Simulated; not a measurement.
# Hg2Sb2O4Cl2, PBE: a self-consistent calculation at fixed positions

Program: an electronic-structure code (development build), plane waves with its own PAW datasets. The cell is a known structure type with other elements put in, at an estimated volume. It was generated, and needn't be a real material.

## Input

Lengths are in Å, energies in eV and positions fractional. Keys for the starting density, mixing and convergence are left out.

```yaml
crystal:
  lattice:
    - [5.539387, 0.0, 0.0]
    - [2.769694, -6.052989, 0.0]
    - [0.0, 0.0, -5.386147]
  atoms:
    - { symbol: Hg, position: [0.3812, 0.2376, 0.75] }
    - { symbol: Hg, position: [0.6188, 0.7624, 0.25] }
    - { symbol: Sb, position: [0.0795, 0.841, 0.75] }
    - { symbol: Sb, position: [0.9205, 0.159, 0.25] }
    - { symbol: O, position: [0.2183, 0.0, 0.0] }
    - { symbol: O, position: [0.7817, 0.0, 0.5] }
    - { symbol: O, position: [0.7817, 0.0, 0.0] }
    - { symbol: O, position: [0.2183, 0.0, 0.5] }
    - { symbol: Cl, position: [0.7458, 0.5084, 0.75] }
    - { symbol: Cl, position: [0.2542, 0.4916, 0.25] }
kpoints:
  mp_grid: { grid: [4, 3, 4], shift: [0.0, 0.5, 0.0] }
magnetization:
  spin_polarized: false
scf:
  occupations: { method: fermi_dirac }
  lower_state_search: "off"
hamiltonian:
  pseudopotentials: { kind: paw }
  xc: pbe
basis:
  ecutwfc: 420
```

## Result

- Free energy: -45022.2084 eV per cell, -4502.2208 eV per atom (its zero depends on the PAW datasets)
- Energy extrapolated to zero smearing: -45022.1971 eV per cell
- Valence electrons: 108
- k-points at the start of the run: 21
- Spin: not polarised

Electrons near each atom are the smooth valence density's integral over a sphere (radii in Å: Hg 1.40, Sb 1.40, O 0.95, Cl 1.28). The spheres may overlap, only waves up to 11 Å⁻¹ are summed, and the values aren't ionic charges.

| Atom | Electrons |
|---|---|
| Hg 1 | 18.25 |
| Hg 2 | 18.25 |
| Sb 3 | 13.37 |
| Sb 4 | 13.37 |
| O 5 | 5.69 |
| O 6 | 5.69 |
| O 7 | 5.69 |
| O 8 | 5.69 |
| Cl 9 | 6.13 |
| Cl 10 | 6.13 |

Long-wave Fourier components of the smooth valence density, as its integral over the cell times exp(-iG·r), in electrons:

| h k l | d, Å | Re | Im |
|---|---|---|---|
| 0 1 0 | 6.053 | 26.9 | 0.00 |
| 1 0 0 | 5.037 | 0.53 | 0.00 |
| 1 1 0 | 5.037 | 0.53 | 0.00 |
| 0 1 1 | 4.024 | 11.5 | 0.00 |
| 0 1 -1 | 4.024 | -11.5 | 0.00 |
| 1 0 1 | 3.679 | 20.4 | 0.00 |
| 1 0 -1 | 3.679 | -20.4 | 0.00 |
| 1 1 1 | 3.679 | -20.4 | 0.00 |
| 1 1 -1 | 3.679 | 20.4 | 0.00 |
| 1 2 0 | 3.262 | 21.9 | 0.00 |
| 1 -1 0 | 3.262 | 21.9 | 0.00 |
| 0 2 0 | 3.026 | -7.20 | 0.00 |
| 1 2 1 | 2.790 | -41.2 | 0.00 |
| 1 2 -1 | 2.790 | 41.2 | 0.00 |

This state isn't known to be the ground state.
